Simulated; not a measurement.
# Ru4Er2, r2SCAN: a self-consistent calculation at fixed positions

Program: an electronic-structure code (development build), plane waves with its own PAW datasets. The cell is a known structure type with other elements put in, at an estimated volume. It was generated, and needn't be a real material.

## Input

Lengths are in Å, energies in eV and positions fractional. Keys for the starting density, mixing and convergence are left out.

```yaml
crystal:
  lattice:
    - [0.0, 3.73445594, 3.73445594]
    - [3.73445594, 0.0, 3.73445594]
    - [3.73445594, 3.73445594, 0.0]
  atoms:
    - { symbol: Ru, position: [0.625, 0.625, 0.625], spin: 2.0 }
    - { symbol: Ru, position: [0.125, 0.625, 0.625], spin: 2.0 }
    - { symbol: Ru, position: [0.625, 0.625, 0.125], spin: 2.0 }
    - { symbol: Ru, position: [0.625, 0.125, 0.625], spin: 2.0 }
    - { symbol: Er, position: [0.0, 0.0, 0.0], spin: 3.0 }
    - { symbol: Er, position: [0.25, 0.25, 0.25], spin: 3.0 }
kpoints:
  mp_grid: { grid: [4, 4, 4], shift: [0.0, 0.0, 0.0] }
magnetization:
  spin_polarized: true
scf:
  occupations: { method: fermi_dirac }
hamiltonian:
  pseudopotentials: { kind: paw }
  xc: r2scan
basis:
  ecutwfc: 500
```

## Result

- Free energy: -47764.0468 eV per cell, -7960.6745 eV per atom (its zero depends on the PAW datasets)
- Energy extrapolated to zero smearing: -47763.9424 eV per cell
- Valence electrons: 108
- k-points at the start of the run: 36 (the crystal's symmetry wasn't imposed)
- Spin: collinear
- Total spin moment of the cell: about 4.4 μB

Electrons near each atom are the smooth valence density's integral over a sphere (radii in Å: Ru 1.40, Er 1.40). The spheres may overlap, only waves up to 11 Å⁻¹ are summed, and the values aren't ionic charges. The spin moments are the program's own, from other spheres that don't overlap.

| Atom | Electrons | Spin moment, μB |
|---|---|---|
| Ru 1 | 15.33 | -0.51 |
| Ru 2 | 15.33 | -0.51 |
| Ru 3 | 15.33 | -0.51 |
| Ru 4 | 15.33 | -0.51 |
| Er 5 | 19.95 | 3.08 |
| Er 6 | 19.95 | 3.08 |

Long-wave Fourier components of the smooth valence density, as the integral over the cell of the density times exp(-iG·r), in electrons:

| h k l | d, Å | Re | Im |
|---|---|---|---|
| 0 0 1 | 4.312 | -0.09 | 0.09 |
| 0 1 0 | 4.312 | -0.09 | 0.09 |
| 1 0 0 | 4.312 | -0.09 | 0.09 |
| 1 1 1 | 4.312 | -0.09 | -0.09 |
| 0 1 -1 | 2.641 | 26.1 | 0.00 |
| 1 0 -1 | 2.641 | 26.1 | 0.00 |
| 1 1 2 | 2.641 | 26.1 | 0.00 |
| 1 2 1 | 2.641 | 26.1 | 0.00 |
| 1 -1 0 | 2.641 | 26.1 | 0.00 |
| 2 1 1 | 2.641 | 26.1 | 0.00 |
| 0 1 2 | 2.252 | 21.2 | 21.2 |
| 0 2 1 | 2.252 | 21.2 | 21.2 |
| 1 0 2 | 2.252 | 21.2 | 21.2 |
| 1 1 -1 | 2.252 | 21.2 | -21.2 |

This state isn't known to be the ground state. An open f shell has many self-consistent states, and a run often ends in a higher one.
